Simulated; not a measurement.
# Sr4O4, PBEsol: a self-consistent calculation at fixed positions

Program: an electronic-structure code (development build), plane waves with its own PAW datasets. The cell is strained, with displaced atoms. It was generated, and needn't be a real material.

## Input

Lengths are in Å, energies in eV and positions fractional. Keys for the starting density, mixing and convergence are left out.

```yaml
crystal:
  lattice:
    - [-2.570217, 2.445994, 4.946324]
    - [2.424089, -2.504022, 4.902274]
    - [2.527478, 2.505333, -0.051039]
  atoms:
    - { symbol: Sr, position: [0.033999, 0.004956, 0.001795] }
    - { symbol: Sr, position: [0.997466, 0.47033, 0.475279] }
    - { symbol: Sr, position: [0.498151, 0.999255, 0.509128] }
    - { symbol: Sr, position: [0.492591, 0.513891, 0.012862] }
    - { symbol: O, position: [0.255288, 0.241822, 0.013343] }
    - { symbol: O, position: [0.268006, 0.794513, 0.432068] }
    - { symbol: O, position: [0.748381, 0.270669, 0.509702] }
    - { symbol: O, position: [0.745629, 0.739493, 0.949058] }
kpoints:
  mp_grid: { grid: [3, 3, 5], shift: [0.0, 0.0, 0.5] }
magnetization:
  spin_polarized: false
scf:
  occupations: { method: methfessel_paxton, width: 0.0192 }
  lower_state_search: "off"
hamiltonian:
  pseudopotentials: { kind: paw }
  xc: pbesol
basis:
  ecutwfc: 420
```

## Result

- Free energy: -16222.7611 eV per cell, -2027.8451 eV per atom (its zero depends on the PAW datasets)
- Energy extrapolated to zero smearing: -16222.7611 eV per cell
- Valence electrons: 64
- k-points at the start of the run: 23
- Spin: not polarised

Electrons near each atom are the smooth valence density's integral over a sphere (radii in Å: Sr 1.40, O 0.95). The spheres may overlap, only waves up to 11 Å⁻¹ are summed, and the values aren't ionic charges.

| Atom | Electrons |
|---|---|
| Sr 1 | 8.38 |
| Sr 2 | 8.32 |
| Sr 3 | 8.40 |
| Sr 4 | 8.29 |
| O 5 | 5.71 |
| O 6 | 5.73 |
| O 7 | 5.66 |
| O 8 | 5.63 |

Long-wave Fourier components of the smooth valence density, as its integral over the cell times exp(-iG·r), in electrons:

| h k l | d, Å | Re | Im |
|---|---|---|---|
| 1 0 0 | 5.756 | -1.25 | -1.86 |
| 0 1 0 | 5.688 | 0.95 | -1.14 |
| 1 1 0 | 4.923 | -0.56 | -7.05 |
| 0 0 1 | 3.558 | 0.24 | -1.68 |
| 1 -1 0 | 3.515 | 0.03 | -1.53 |
| 1 0 -1 | 3.059 | 4.38 | -1.43 |
| 0 1 -1 | 3.030 | -0.93 | 0.75 |
| 0 1 1 | 3.003 | -0.55 | 2.03 |
| 1 0 1 | 2.994 | -3.84 | -2.37 |
| 2 1 0 | 2.988 | -1.47 | -2.38 |
| 1 2 0 | 2.960 | 1.67 | 0.21 |
| 1 1 -1 | 2.924 | 1.57 | 3.80 |
| 2 0 0 | 2.878 | -0.28 | -0.23 |
| 1 1 1 | 2.845 | -0.08 | -1.12 |

This state isn't known to be the ground state.
